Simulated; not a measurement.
# CuCrS2, HSE06: a self-consistent calculation at fixed positions

Program: an electronic-structure code (development build), plane waves with its own PAW datasets. The cell is strained, with displaced atoms. It was generated, and needn't be a real material.

## Input

Lengths are in Å, energies in eV and positions fractional. Keys for the starting density, mixing and convergence are left out.

```yaml
crystal:
  lattice:
    - [3.515066, -0.072057, 0.016005]
    - [-1.819936, 3.070302, -0.041268]
    - [0.070255, -2.091613, 6.261538]
  atoms:
    - { symbol: Cu, position: [0.156111, 0.275274, 0.457874], spin: 1.0 }
    - { symbol: Cr, position: [0.964721, 0.943818, 0.997186], spin: -3.0 }
    - { symbol: S, position: [0.361272, 0.590694, 0.796452] }
    - { symbol: S, position: [0.714022, 0.434232, 0.204618] }
kpoints:
  mp_grid: { grid: [6, 6, 3], shift: [0, 0, 0] }
magnetization:
  spin_polarized: true
scf:
  occupations: { method: fermi_dirac }
hamiltonian:
  pseudopotentials: { kind: paw }
  xc: hse06
basis:
  ecutwfc: 420
```

## Result

- Free energy: -11808.0833 eV per cell, -2952.0208 eV per atom (its zero depends on the PAW datasets)
- Energy extrapolated to zero smearing: -11808.0832 eV per cell
- Valence electrons: 45
- k-points at the start of the run: 56
- Spin: collinear
- Total spin moment of the cell: about -3.0 μB

Electrons near each atom are the smooth valence density's integral over a sphere (radii in Å: Cu 1.40, Cr 1.40, S 1.32). The spheres may overlap, only waves up to 11 Å⁻¹ are summed, and the values aren't ionic charges. The spin moments are the program's own, from other spheres that don't overlap.

| Atom | Electrons | Spin moment, μB |
|---|---|---|
| Cu 1 | 18.53 | 0.00 |
| Cr 2 | 13.64 | -2.52 |
| S 3 | 5.72 | 0.05 |
| S 4 | 5.53 | 0.05 |

Long-wave Fourier components of the smooth valence density, as the integral over the cell of the density times exp(-iG·r), in electrons:

| h k l | d, Å | Re | Im |
|---|---|---|---|
| 0 0 1 | 6.238 | -1.76 | -4.37 |
| 0 0 2 | 3.119 | 17.7 | 7.85 |
| 1 -1 0 | 3.044 | 20.0 | 8.80 |
| 0 1 -1 | 3.003 | 15.9 | 16.3 |
| 1 -1 1 | 2.955 | -3.44 | -12.5 |
| 1 0 0 | 2.948 | 14.8 | -9.49 |
| 0 1 0 | 2.866 | 1.93 | -10.6 |
| 1 0 -1 | 2.848 | -0.36 | 16.5 |
| 0 1 -2 | 2.570 | 3.16 | -8.10 |
| 1 -1 -1 | 2.559 | -0.16 | -8.08 |
| 1 0 1 | 2.514 | 0.38 | 10.1 |
| 1 -1 2 | 2.407 | 9.96 | 12.0 |
| 1 0 -2 | 2.339 | 8.04 | -11.2 |
| 0 1 1 | 2.331 | 3.73 | 15.7 |

This state isn't known to be the ground state. A hybrid can settle in a wrong state on a partly filled d or f shell, so these values are doubtful.
